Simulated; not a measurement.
# Na4F12, PBE: a self-consistent calculation at fixed positions

Program: an electronic-structure code (development build), plane waves with its own PAW datasets. The cell is a known structure type with other elements put in, at an estimated volume. It was generated, and needn't be a real material.

## Input

Lengths are in Å, energies in eV and positions fractional. Keys for the starting density, mixing and convergence are left out.

```yaml
crystal:
  lattice:
    - [6.218076, 0.0, 0.0]
    - [0.0, 6.675402, 0.0]
    - [0.0, 0.0, 4.251867]
  atoms:
    - { symbol: Na, position: [0.367, 0.25, 0.059] }
    - { symbol: Na, position: [0.133, 0.75, 0.559] }
    - { symbol: Na, position: [0.867, 0.25, 0.441] }
    - { symbol: Na, position: [0.633, 0.75, 0.941] }
    - { symbol: F, position: [0.525, 0.25, 0.584] }
    - { symbol: F, position: [0.975, 0.75, 0.084] }
    - { symbol: F, position: [0.025, 0.25, 0.916] }
    - { symbol: F, position: [0.475, 0.75, 0.416] }
    - { symbol: F, position: [0.166, 0.066, 0.377] }
    - { symbol: F, position: [0.334, 0.934, 0.877] }
    - { symbol: F, position: [0.666, 0.434, 0.123] }
    - { symbol: F, position: [0.834, 0.566, 0.623] }
    - { symbol: F, position: [0.834, 0.934, 0.623] }
    - { symbol: F, position: [0.666, 0.066, 0.123] }
    - { symbol: F, position: [0.334, 0.566, 0.877] }
    - { symbol: F, position: [0.166, 0.434, 0.377] }
kpoints:
  mp_grid: { grid: [3, 3, 4], shift: [0.5, 0.0, 0.5] }
magnetization:
  spin_polarized: false
scf:
  occupations: { method: cold, width: 0.1764 }
  lower_state_search: "off"
hamiltonian:
  pseudopotentials: { kind: paw }
  xc: pbe
basis:
  ecutwfc: 420
```

## Result

- Free energy: -15626.8169 eV per cell, -976.6761 eV per atom (its zero depends on the PAW datasets)
- Energy extrapolated to zero smearing: -15626.8013 eV per cell
- Valence electrons: 120
- k-points at the start of the run: 8
- Spin: not polarised

Electrons near each atom are the smooth valence density's integral over a sphere (radii in Å: Na 1.40, F 0.96). The spheres may overlap, only waves up to 11 Å⁻¹ are summed, and the values aren't ionic charges.

| Atom | Electrons |
|---|---|
| Na 1 | 8.66 |
| Na 2 | 8.66 |
| Na 3 | 8.66 |
| Na 4 | 8.66 |
| F 5 | 6.44 |
| F 6 | 6.44 |
| F 7 | 6.44 |
| F 8 | 6.44 |
| F 9 | 6.44 |
| F 10 | 6.44 |
| F 11 | 6.44 |
| F 12 | 6.44 |
| F 13 | 6.44 |
| F 14 | 6.44 |
| F 15 | 6.44 |
| F 16 | 6.44 |

Long-wave Fourier components of the smooth valence density, as its integral over the cell times exp(-iG·r), in electrons:

| h k l | d, Å | Re | Im |
|---|---|---|---|
| 0 1 1 | 3.586 | -11.7 | 0.00 |
| 0 1 -1 | 3.586 | 11.7 | 0.00 |
| 1 0 1 | 3.510 | -14.6 | 0.00 |
| 1 0 -1 | 3.510 | -14.6 | 0.00 |
| 0 2 0 | 3.338 | -20.0 | 0.00 |
| 2 0 0 | 3.109 | -3.47 | 0.00 |
| 1 1 1 | 3.107 | -10.8 | 0.00 |
| 1 1 -1 | 3.107 | -10.8 | 0.00 |
| 1 -1 1 | 3.107 | 10.8 | 0.00 |
| 1 -1 -1 | 3.107 | 10.8 | 0.00 |
| 2 1 0 | 2.818 | 4.97 | 0.00 |
| 2 -1 0 | 2.818 | -4.97 | 0.00 |
| 2 0 1 | 2.510 | -11.4 | 0.00 |
| 2 0 -1 | 2.510 | 11.4 | 0.00 |

This state isn't known to be the ground state.
